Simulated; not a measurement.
# As4Ag2Nd, PBE: a self-consistent calculation at fixed positions

Program: an electronic-structure code (development build), plane waves with its own PAW datasets. The cell is a crystal's, with a point defect. It was generated, and needn't be a real material.

## Input

Lengths are in Å, energies in eV and positions fractional. Keys for the starting density, mixing and convergence are left out.

```yaml
crystal:
  lattice:
    - [3.904513, 0.063124, -0.041634]
    - [0.063745, 3.908137, -0.027156]
    - [-0.108972, -0.070384, 10.408919]
  atoms:
    - { symbol: As, position: [0.300901, 0.221056, 0.185487] }
    - { symbol: As, position: [0.792152, 0.753525, 0.816013] }
    - { symbol: Ag, position: [0.271109, 0.82256, 0.015753] }
    - { symbol: Ag, position: [0.769658, 0.237662, 0.987288] }
    - { symbol: Nd, position: [0.74188, 0.6889, 0.268735] }
    - { symbol: As, position: [0.235851, 0.767015, 0.520369] }
    - { symbol: As, position: [0.769986, 0.262086, 0.503581] }
kpoints:
  mp_grid: { grid: [5, 5, 2], shift: [0.0, 0.0, 0.5] }
magnetization:
  spin_polarized: false
scf:
  occupations: { method: fermi_dirac }
  lower_state_search: "off"
hamiltonian:
  pseudopotentials: { kind: paw }
  xc: pbe
basis:
  ecutwfc: 420
```

## Result

- Free energy: -41935.4382 eV per cell, -5990.7769 eV per atom (its zero depends on the PAW datasets)
- Energy extrapolated to zero smearing: -41935.1504 eV per cell
- Valence electrons: 112
- k-points at the start of the run: 25
- Spin: not polarised

Electrons near each atom are the smooth valence density's integral over a sphere (radii in Å: As 1.40, Ag 1.40, Nd 1.40). The spheres may overlap, only waves up to 11 Å⁻¹ are summed, and the values aren't ionic charges.

| Atom | Electrons |
|---|---|
| As 1 | 14.39 |
| As 2 | 13.72 |
| Ag 3 | 18.33 |
| Ag 4 | 18.25 |
| Nd 5 | 11.65 |
| As 6 | 13.82 |
| As 7 | 13.89 |

Long-wave Fourier components of the smooth valence density, as its integral over the cell times exp(-iG·r), in electrons:

| h k l | d, Å | Re | Im |
|---|---|---|---|
| 0 0 1 | 10.406 | 17.7 | -11.1 |
| 0 0 2 | 5.203 | 29.6 | -1.86 |
| 0 1 0 | 3.906 | 7.11 | 6.47 |
| 1 0 0 | 3.902 | 1.23 | 8.64 |
| 1 0 -1 | 3.679 | 10.3 | -7.73 |
| 0 1 -1 | 3.673 | 20.1 | -3.05 |
| 0 1 1 | 3.641 | -3.47 | -1.07 |
| 1 0 1 | 3.629 | -15.7 | 6.01 |
| 0 0 3 | 3.469 | -12.2 | 11.6 |
| 1 0 -2 | 3.154 | 25.8 | -10.8 |
| 0 1 -2 | 3.144 | 17.9 | -4.76 |
| 0 1 2 | 3.104 | -1.90 | -10.6 |
| 1 0 2 | 3.091 | -19.6 | -1.47 |
| 1 1 0 | 2.806 | 16.9 | -7.76 |

This state isn't known to be the ground state.
